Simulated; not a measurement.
# ZrPt3Al2, PBE: a self-consistent calculation at fixed positions

Program: an electronic-structure code (development build), plane waves with its own PAW datasets. The cell is a known structure type with other elements put in, then strained and with its atoms displaced. It was generated, and needn't be a real material.

## Input

Lengths are in Å, energies in eV and positions fractional. Keys for the starting density, mixing and convergence are left out.

```yaml
crystal:
  lattice:
    - [5.33306, 0.061282, 0.031509]
    - [-2.613458, 4.563842, -0.015966]
    - [0.021666, -0.000168, 3.677734]
  atoms:
    - { symbol: Zr, position: [0.011432, 0.006274, 0.991229] }
    - { symbol: Pt, position: [0.494694, 0.992952, 0.510902] }
    - { symbol: Pt, position: [0.495034, 0.491436, 0.511957] }
    - { symbol: Pt, position: [0.00061, 0.509877, 0.508214] }
    - { symbol: Al, position: [0.670133, 0.34523, 0.015464] }
    - { symbol: Al, position: [0.329194, 0.664126, 0.999412] }
kpoints:
  mp_grid: { grid: [4, 4, 5], shift: [0.0, 0.5, 0.0] }
magnetization:
  spin_polarized: false
scf:
  occupations: { method: fermi_dirac }
  lower_state_search: "off"
hamiltonian:
  pseudopotentials: { kind: paw }
  xc: pbe
basis:
  ecutwfc: 420
```

## Result

- Free energy: -42831.5419 eV per cell, -7138.5903 eV per atom (its zero depends on the PAW datasets)
- Energy extrapolated to zero smearing: -42831.4752 eV per cell
- Valence electrons: 72
- k-points at the start of the run: 40
- Spin: not polarised

Electrons near each atom are the smooth valence density's integral over a sphere (radii in Å: Zr 1.40, Pt 1.40, Al 1.40). The spheres may overlap, only waves up to 11 Å⁻¹ are summed, and the values aren't ionic charges.

| Atom | Electrons |
|---|---|
| Zr 1 | 9.84 |
| Pt 2 | 17.51 |
| Pt 3 | 17.56 |
| Pt 4 | 17.51 |
| Al 5 | 3.29 |
| Al 6 | 3.33 |

Long-wave Fourier components of the smooth valence density, as its integral over the cell times exp(-iG·r), in electrons:

| h k l | d, Å | Re | Im |
|---|---|---|---|
| 1 0 0 | 4.658 | -7.33 | -1.62 |
| 0 1 0 | 4.594 | -7.43 | 0.47 |
| 1 -1 0 | 4.566 | -7.25 | -1.33 |
| 0 0 1 | 3.678 | -28.8 | 2.80 |
| 1 0 1 | 2.901 | 15.7 | -0.34 |
| 1 -1 1 | 2.878 | 15.5 | 0.39 |
| 1 0 -1 | 2.872 | 15.3 | 0.93 |
| 0 1 -1 | 2.871 | 15.4 | -0.48 |
| 0 1 1 | 2.870 | 15.3 | -1.02 |
| 1 -1 -1 | 2.850 | 15.3 | 0.66 |
| 1 1 0 | 2.682 | -4.09 | 0.11 |
| 2 -1 0 | 2.666 | -4.10 | -0.90 |
| 1 -2 0 | 2.630 | -4.11 | 2.47 |
| 2 0 0 | 2.329 | 28.3 | 0.39 |

This state isn't known to be the ground state.
